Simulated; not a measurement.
# Cl6Ru2, PBE: a self-consistent calculation at fixed positions

Program: an electronic-structure code (development build), plane waves with its own PAW datasets. The cell matches entry 1539543 of the Crystallography Open Database, at 0.994 times its volume per atom.

## Input

Lengths are in Å, energies in eV and positions fractional. Keys for the starting density, mixing and convergence are left out.

```yaml
crystal:
  lattice:
    - [6.113415, 0.0, 0.0]
    - [-3.056708, 5.294377, 0.0]
    - [0.0, 0.0, 5.642308]
  atoms:
    - { symbol: Cl, position: [0.31, 0.0, 0.25] }
    - { symbol: Cl, position: [0.31, 0.31, 0.75] }
    - { symbol: Cl, position: [0.0, 0.31, 0.25] }
    - { symbol: Cl, position: [0.69, 0.0, 0.75] }
    - { symbol: Cl, position: [0.69, 0.69, 0.25] }
    - { symbol: Cl, position: [0.0, 0.69, 0.75] }
    - { symbol: Ru, position: [0.0, 0.0, 0.0] }
    - { symbol: Ru, position: [0.0, 0.0, 0.5] }
kpoints:
  mp_grid: { grid: [4, 4, 3], shift: [0.0, 0.0, 0.0] }
magnetization:
  spin_polarized: false
scf:
  occupations: { method: gaussian, width: 0.0114 }
  lower_state_search: "off"
hamiltonian:
  pseudopotentials: { kind: paw }
  xc: pbe
basis:
  ecutwfc: 420
```

## Result

- Free energy: -18238.5687 eV per cell, -2279.8211 eV per atom (its zero depends on the PAW datasets)
- Energy extrapolated to zero smearing: -18238.5680 eV per cell
- Valence electrons: 74
- k-points at the start of the run: 8
- Spin: not polarised

Electrons near each atom are the smooth valence density's integral over a sphere (radii in Å: Cl 1.28, Ru 1.40). The spheres may overlap, only waves up to 11 Å⁻¹ are summed, and the values aren't ionic charges.

| Atom | Electrons |
|---|---|
| Cl 1 | 6.25 |
| Cl 2 | 6.25 |
| Cl 3 | 6.25 |
| Cl 4 | 6.25 |
| Cl 5 | 6.25 |
| Cl 6 | 6.25 |
| Ru 7 | 15.29 |
| Ru 8 | 15.29 |

Long-wave Fourier components of the smooth valence density, as the integral over the cell of the density times exp(-iG·r), in electrons:

| h k l | d, Å | Re | Im |
|---|---|---|---|
| 0 1 0 | 5.294 | 29.4 | 0.00 |
| 1 -1 0 | 5.294 | 29.4 | 0.00 |
| 1 0 0 | 5.294 | 29.4 | 0.00 |
| 1 -2 0 | 3.057 | 9.13 | 0.00 |
| 1 1 0 | 3.057 | 9.13 | 0.00 |
| 2 -1 0 | 3.057 | 9.13 | 0.00 |
| 0 0 2 | 2.821 | -1.01 | 0.00 |
| 1 -2 1 | 2.688 | -14.7 | 0.00 |
| 1 -2 -1 | 2.688 | 14.7 | 0.00 |
| 1 1 1 | 2.688 | -14.7 | 0.00 |
| 1 1 -1 | 2.688 | 14.7 | 0.00 |
| 2 -1 1 | 2.688 | 14.7 | 0.00 |
| 2 -1 -1 | 2.688 | -14.7 | 0.00 |
| 0 2 0 | 2.647 | 13.9 | 0.00 |

This state isn't known to be the ground state.
